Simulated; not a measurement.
# TmPd2SiGa, r2SCAN: a self-consistent calculation at fixed positions

Program: an electronic-structure code (development build), plane waves with its own PAW datasets. The cell is a crystal's, with a point defect. It was generated, and needn't be a real material.

## Input

Lengths are in Å, energies in eV and positions fractional. Keys for the starting density, mixing and convergence are left out.

```yaml
crystal:
  lattice:
    - [0.029099, 4.151051, -0.02771]
    - [4.11261, 0.029099, -0.028754]
    - [2.105523, 2.123486, -5.105576]
  atoms:
    - { symbol: Tm, position: [0.013126, 0.971406, 0.999215] }
    - { symbol: Pd, position: [0.754207, 0.298865, 0.498698] }
    - { symbol: Pd, position: [0.240548, 0.769617, 0.509235] }
    - { symbol: Si, position: [0.389086, 0.342697, 0.263953] }
    - { symbol: Ga, position: [0.608997, 0.628842, 0.728131] }
kpoints:
  mp_grid: { grid: [5, 5, 4], shift: [0.0, 0.0, 0.5] }
magnetization:
  spin_polarized: false
scf:
  occupations: { method: fermi_dirac }
  lower_state_search: standard
hamiltonian:
  pseudopotentials: { kind: paw }
  xc: r2scan
basis:
  ecutwfc: 500
```

## Result

- Free energy: -31326.0060 eV per cell, -6265.2012 eV per atom (its zero depends on the PAW datasets)
- Energy extrapolated to zero smearing: -31325.8287 eV per cell
- Valence electrons: 76
- k-points at the start of the run: 50
- Spin: not polarised

Electrons near each atom are the smooth valence density's integral over a sphere (radii in Å: Tm 1.40, Pd 1.40, Si 1.40, Ga 1.40). The spheres may overlap, only waves up to 11 Å⁻¹ are summed, and the values aren't ionic charges.

| Atom | Electrons |
|---|---|
| Tm 1 | 20.81 |
| Pd 2 | 17.73 |
| Pd 3 | 17.72 |
| Si 4 | 3.76 |
| Ga 5 | 12.77 |

Long-wave Fourier components of the smooth valence density, as its integral over the cell times exp(-iG·r), in electrons:

| h k l | d, Å | Re | Im |
|---|---|---|---|
| 0 0 1 | 5.077 | -12.8 | 9.41 |
| 1 0 1 | 3.860 | 11.1 | -8.63 |
| 0 1 1 | 3.830 | 11.2 | -3.96 |
| 1 0 0 | 3.824 | 9.54 | 3.84 |
| 0 1 0 | 3.793 | 6.95 | 9.59 |
| 1 1 1 | 2.942 | 3.00 | 8.66 |
| 1 -1 0 | 2.901 | 2.61 | -8.44 |
| 1 0 2 | 2.640 | 22.4 | -4.06 |
| 0 1 2 | 2.631 | 21.5 | -0.91 |
| 1 0 -1 | 2.606 | 19.4 | 3.91 |
| 0 1 -1 | 2.596 | 24.0 | 6.62 |
| 1 1 2 | 2.567 | 30.9 | 3.71 |
| 0 0 2 | 2.538 | 25.5 | -3.01 |
| 1 1 0 | 2.525 | 33.9 | -10.2 |

This state isn't known to be the ground state.
